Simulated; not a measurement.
# Sm2Cu2O2S2, BLYP: a self-consistent calculation at fixed positions

Program: an electronic-structure code (development build), plane waves with its own PAW datasets. The cell is a known structure type with other elements put in, then strained and with its atoms displaced. It was generated, and needn't be a real material.

## Input

Lengths are in Å, energies in eV and positions fractional. Keys for the starting density, mixing and convergence are left out.

```yaml
crystal:
  lattice:
    - [3.974954, -0.169575, -0.04108]
    - [-0.169575, 3.745478, -0.045362]
    - [-0.088333, -0.09754, 8.552256]
  atoms:
    - { symbol: Sm, position: [0.268521, 0.232757, 0.153635] }
    - { symbol: Sm, position: [0.762284, 0.75304, 0.8435] }
    - { symbol: Cu, position: [0.274305, 0.781913, 0.536387] }
    - { symbol: Cu, position: [0.751321, 0.243308, 0.470423] }
    - { symbol: O, position: [0.255534, 0.758467, 0.988116] }
    - { symbol: O, position: [0.690673, 0.289205, 0.989089] }
    - { symbol: S, position: [0.224804, 0.198302, 0.662074] }
    - { symbol: S, position: [0.702258, 0.736558, 0.33282] }
kpoints:
  mp_grid: { grid: [5, 5, 2], shift: [0.0, 0.5, 0.0] }
magnetization:
  spin_polarized: false
scf:
  occupations: { method: gaussian, width: 0.1026 }
  lower_state_search: "off"
hamiltonian:
  pseudopotentials: { kind: paw }
  xc: blyp
basis:
  ecutwfc: 420
```

## Result

- Free energy: -32750.4485 eV per cell, -4093.8061 eV per atom (its zero depends on the PAW datasets)
- Energy extrapolated to zero smearing: -32750.3635 eV per cell
- Valence electrons: 94
- k-points at the start of the run: 26
- Spin: not polarised

Electrons near each atom are the smooth valence density's integral over a sphere (radii in Å: Sm 1.40, Cu 1.40, O 0.95, S 1.32). The spheres may overlap, only waves up to 11 Å⁻¹ are summed, and the values aren't ionic charges.

| Atom | Electrons |
|---|---|
| Sm 1 | 13.76 |
| Sm 2 | 13.80 |
| Cu 3 | 19.09 |
| Cu 4 | 18.80 |
| O 5 | 5.69 |
| O 6 | 5.71 |
| S 7 | 5.85 |
| S 8 | 5.56 |

Long-wave Fourier components of the smooth valence density, as its integral over the cell times exp(-iG·r), in electrons:

| h k l | d, Å | Re | Im |
|---|---|---|---|
| 0 0 1 | 8.549 | -13.3 | 1.67 |
| 0 0 2 | 4.274 | 28.4 | -0.03 |
| 1 0 0 | 3.962 | -5.36 | -0.27 |
| 0 1 0 | 3.734 | 5.05 | 0.07 |
| 1 0 -1 | 3.626 | 4.62 | -2.98 |
| 1 0 1 | 3.565 | -4.20 | 1.62 |
| 0 1 -1 | 3.454 | 12.7 | -0.50 |
| 0 1 1 | 3.391 | -21.1 | 1.44 |
| 1 0 -2 | 2.939 | 28.3 | -1.29 |
| 1 0 2 | 2.874 | -34.3 | 1.27 |
| 0 0 3 | 2.850 | -25.7 | 3.19 |
| 0 1 -2 | 2.848 | 9.76 | 1.58 |
| 1 -1 0 | 2.846 | -15.3 | -4.82 |
| 0 1 2 | 2.778 | -5.97 | -3.74 |

This state isn't known to be the ground state.
